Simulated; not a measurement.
# Br2S8P2, a composed functional: a self-consistent calculation at fixed positions

Program: an electronic-structure code (development build), plane waves with its own PAW datasets. The cell is a known structure type with other elements put in, at an estimated volume. It was generated, and needn't be a real material.

## Input

Lengths are in Å, energies in eV and positions fractional. Keys for the starting density, mixing and convergence are left out.

```yaml
crystal:
  lattice:
    - [5.755149, 3.840296, 0.0]
    - [5.755149, -3.840296, 0.0]
    - [0.213276, 0.0, -6.497585]
  atoms:
    - { symbol: Br, position: [0.5095, 0.4905, 0.0] }
    - { symbol: S, position: [0.8878, 0.3728, 0.8548] }
    - { symbol: S, position: [0.6272, 0.1122, 0.1452] }
    - { symbol: S, position: [0.3656, 0.8468, 0.8066] }
    - { symbol: S, position: [0.1532, 0.6344, 0.1934] }
    - { symbol: S, position: [0.6595, 0.6099, 0.3007] }
    - { symbol: S, position: [0.3901, 0.3405, 0.6993] }
    - { symbol: Br, position: [0.0, 0.0, 0.0] }
    - { symbol: P, position: [0.5559, 0.0383, 0.8345] }
    - { symbol: P, position: [0.9617, 0.4441, 0.1655] }
    - { symbol: S, position: [0.1251, 0.1419, 0.2993] }
    - { symbol: S, position: [0.8581, 0.8749, 0.7007] }
kpoints:
  mp_grid: { grid: [3, 3, 3], shift: [0.5, 0.5, 0.5] }
magnetization:
  spin_polarized: false
scf:
  occupations: { method: fermi_dirac }
  lower_state_search: "off"
hamiltonian:
  pseudopotentials: { kind: paw }
  xc: { exchange: rpbe, correlation: lyp }
basis:
  ecutwfc: 420
```

## Result

- Free energy: -14344.0426 eV per cell, -1195.3369 eV per atom (its zero depends on the PAW datasets)
- Energy extrapolated to zero smearing: -14343.9062 eV per cell
- Valence electrons: 72
- k-points at the start of the run: 10
- Spin: not polarised

Electrons near each atom are the smooth valence density's integral over a sphere (radii in Å: Br 1.40, S 1.32, P 1.39). The spheres may overlap, only waves up to 11 Å⁻¹ are summed, and the values aren't ionic charges.

| Atom | Electrons |
|---|---|
| Br 1 | 6.09 |
| S 2 | 5.25 |
| S 3 | 5.25 |
| S 4 | 5.24 |
| S 5 | 5.24 |
| S 6 | 5.25 |
| S 7 | 5.25 |
| Br 8 | 6.09 |
| P 9 | 4.98 |
| P 10 | 4.98 |
| S 11 | 5.26 |
| S 12 | 5.26 |

Long-wave Fourier components of the smooth valence density, as its integral over the cell times exp(-iG·r), in electrons:

| h k l | d, Å | Re | Im |
|---|---|---|---|
| 0 0 1 | 6.498 | 18.5 | 0.00 |
| 0 1 0 | 6.388 | 0.12 | -3.01 |
| 1 0 0 | 6.388 | 0.12 | 3.01 |
| 1 1 0 | 5.752 | 3.95 | 0.00 |
| 0 1 1 | 4.597 | -0.27 | 4.29 |
| 1 0 1 | 4.597 | -0.27 | -4.29 |
| 0 1 -1 | 4.514 | 0.46 | -8.07 |
| 1 0 -1 | 4.514 | 0.46 | 8.07 |
| 1 1 1 | 4.379 | 2.91 | 0.00 |
| 1 1 -1 | 4.238 | 11.2 | 0.00 |
| 1 -1 0 | 3.840 | 2.64 | 0.14 |
| 1 2 0 | 3.431 | -0.21 | 6.21 |
| 2 1 0 | 3.431 | -0.21 | -6.21 |
| 1 -1 1 | 3.306 | -4.93 | 0.80 |

This state isn't known to be the ground state.
